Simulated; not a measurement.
# Sc3Cu3H3CaNi, PBE: a self-consistent calculation at fixed positions

Program: an electronic-structure code (development build), plane waves with its own PAW datasets. The cell is a stack of two films. It was generated, and needn't be a real material.

## Input

Lengths are in Å, energies in eV and positions fractional. Keys for the starting density, mixing and convergence are left out.

```yaml
crystal:
  lattice:
    - [3.367301, 0.081819, -0.008773]
    - [0.081819, 3.489248, -0.01789]
    - [-0.035017, -0.071408, 13.523214]
  atoms:
    - { symbol: Sc, position: [0.411903, 0.65849, 0.056422] }
    - { symbol: Sc, position: [0.386666, 0.660163, 0.269879] }
    - { symbol: Sc, position: [0.364136, 0.652878, 0.49683] }
    - { symbol: Cu, position: [0.898112, 0.153162, 0.162509] }
    - { symbol: Cu, position: [0.887878, 0.175587, 0.380699] }
    - { symbol: Cu, position: [0.863443, 0.170277, 0.603972] }
    - { symbol: H, position: [0.544417, 0.7708, 0.756564] }
    - { symbol: H, position: [0.53199, 0.279203, 0.898416] }
    - { symbol: H, position: [0.051972, 0.285406, 0.761645] }
    - { symbol: Ca, position: [0.030764, 0.758335, 0.900204] }
    - { symbol: Ni, position: [0.538502, 0.270752, 0.76046] }
kpoints:
  mp_grid: { grid: [5, 5, 2], shift: [0.0, 0.5, 0.5] }
magnetization:
  spin_polarized: false
scf:
  occupations: { method: fermi_dirac }
  lower_state_search: "off"
hamiltonian:
  pseudopotentials: { kind: paw }
  xc: pbe
basis:
  ecutwfc: 420
```

## Result

- Free energy: -33987.2226 eV per cell, -3089.7475 eV per atom (its zero depends on the PAW datasets)
- Energy extrapolated to zero smearing: -33987.1142 eV per cell
- Valence electrons: 121
- k-points at the start of the run: 25
- Spin: not polarised

Electrons near each atom are the smooth valence density's integral over a sphere (radii in Å: Sc 1.40, Cu 1.40, H 0.66, Ca 1.40, Ni 1.38). The spheres may overlap, only waves up to 11 Å⁻¹ are summed, and the values aren't ionic charges.

| Atom | Electrons |
|---|---|
| Sc 1 | 9.66 |
| Sc 2 | 9.50 |
| Sc 3 | 9.42 |
| Cu 4 | 18.53 |
| Cu 5 | 18.46 |
| Cu 6 | 18.36 |
| H 7 | 0.64 |
| H 8 | 0.63 |
| H 9 | 0.68 |
| Ca 10 | 8.70 |
| Ni 11 | 17.82 |

Long-wave Fourier components of the smooth valence density, as its integral over the cell times exp(-iG·r), in electrons:

| h k l | d, Å | Re | Im |
|---|---|---|---|
| 0 0 1 | 13.523 | -10.9 | -5.92 |
| 0 0 2 | 6.761 | -10.3 | -7.38 |
| 0 0 3 | 4.508 | -7.02 | -8.34 |
| 0 1 0 | 3.486 | 9.80 | -31.3 |
| 0 1 -1 | 3.384 | -12.5 | 21.1 |
| 0 0 4 | 3.381 | -13.7 | -2.81 |
| 0 1 1 | 3.367 | 1.59 | 12.2 |
| 1 0 0 | 3.364 | 9.73 | 19.7 |
| 1 0 -1 | 3.269 | -5.88 | 5.89 |
| 1 0 1 | 3.261 | -7.96 | -25.6 |
| 0 1 -2 | 3.111 | 8.54 | 26.9 |
| 0 1 2 | 3.086 | -13.7 | 13.8 |
| 1 0 -2 | 3.018 | 0.60 | -3.64 |
| 1 0 2 | 3.006 | 17.6 | -10.6 |

This state isn't known to be the ground state.
